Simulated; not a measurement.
# Cs2Cl6Mo, PBE: a self-consistent calculation at fixed positions

Program: an electronic-structure code (development build), plane waves with its own PAW datasets. The cell is a crystal's, with a point defect. It was generated, and needn't be a real material.

## Input

Lengths are in Å, energies in eV and positions fractional. Keys for the starting density, mixing and convergence are left out.

```yaml
crystal:
  lattice:
    - [0.026119, 5.060411, 5.119106]
    - [5.104314, -0.004197, 5.149422]
    - [5.142811, 5.129223, -0.042694]
  atoms:
    - { symbol: Cs, position: [0.264572, 0.246518, 0.247085] }
    - { symbol: Cs, position: [0.723605, 0.754023, 0.749075] }
    - { symbol: Cl, position: [0.007942, 0.987307, 0.977151] }
    - { symbol: Cl, position: [0.242413, 0.729195, 0.258095] }
    - { symbol: Cl, position: [0.218346, 0.781739, 0.762129] }
    - { symbol: Cl, position: [0.785012, 0.219218, 0.768252] }
    - { symbol: Cl, position: [0.757169, 0.253594, 0.230297] }
    - { symbol: Cl, position: [0.199052, 0.222814, 0.81012] }
    - { symbol: Mo, position: [0.764832, 0.772794, 0.247536] }
kpoints:
  mp_grid: { grid: [3, 3, 3], shift: [0.0, 0.5, 0.5] }
magnetization:
  spin_polarized: false
scf:
  occupations: { method: fermi_dirac }
  lower_state_search: "off"
hamiltonian:
  pseudopotentials: { kind: paw }
  xc: pbe
basis:
  ecutwfc: 420
```

## Result

- Free energy: -22772.7271 eV per cell, -2530.3030 eV per atom (its zero depends on the PAW datasets)
- Energy extrapolated to zero smearing: -22772.5452 eV per cell
- Valence electrons: 74
- k-points at the start of the run: 14
- Spin: not polarised

Electrons near each atom are the smooth valence density's integral over a sphere (radii in Å: Cs 1.40, Cl 1.28, Mo 1.40). The spheres may overlap, only waves up to 11 Å⁻¹ are summed, and the values aren't ionic charges.

| Atom | Electrons |
|---|---|
| Cs 1 | 6.69 |
| Cs 2 | 6.68 |
| Cl 3 | 6.41 |
| Cl 4 | 6.12 |
| Cl 5 | 6.22 |
| Cl 6 | 6.20 |
| Cl 7 | 6.12 |
| Cl 8 | 6.26 |
| Mo 9 | 12.25 |

Long-wave Fourier components of the smooth valence density, as the integral over the cell of the density times exp(-iG·r), in electrons:

| h k l | d, Å | Re | Im |
|---|---|---|---|
| 0 0 1 | 5.971 | 9.64 | -5.43 |
| 0 1 0 | 5.911 | 10.0 | 5.92 |
| 1 1 1 | 5.905 | 12.5 | 6.18 |
| 1 0 0 | 5.864 | 9.92 | 5.50 |
| 1 1 0 | 5.155 | 0.19 | 0.33 |
| 0 1 1 | 5.110 | 9.99 | 0.32 |
| 1 0 1 | 5.096 | 10.4 | 1.68 |
| 0 1 -1 | 3.650 | -0.17 | -4.37 |
| 1 0 -1 | 3.633 | 0.01 | -2.72 |
| 1 1 2 | 3.631 | 8.02 | -0.60 |
| 1 2 1 | 3.625 | -0.62 | 6.03 |
| 2 1 1 | 3.599 | -0.42 | 3.68 |
| 1 -1 0 | 3.586 | 8.71 | 1.37 |
| 1 1 -1 | 3.121 | -1.76 | -5.61 |

This state isn't known to be the ground state.
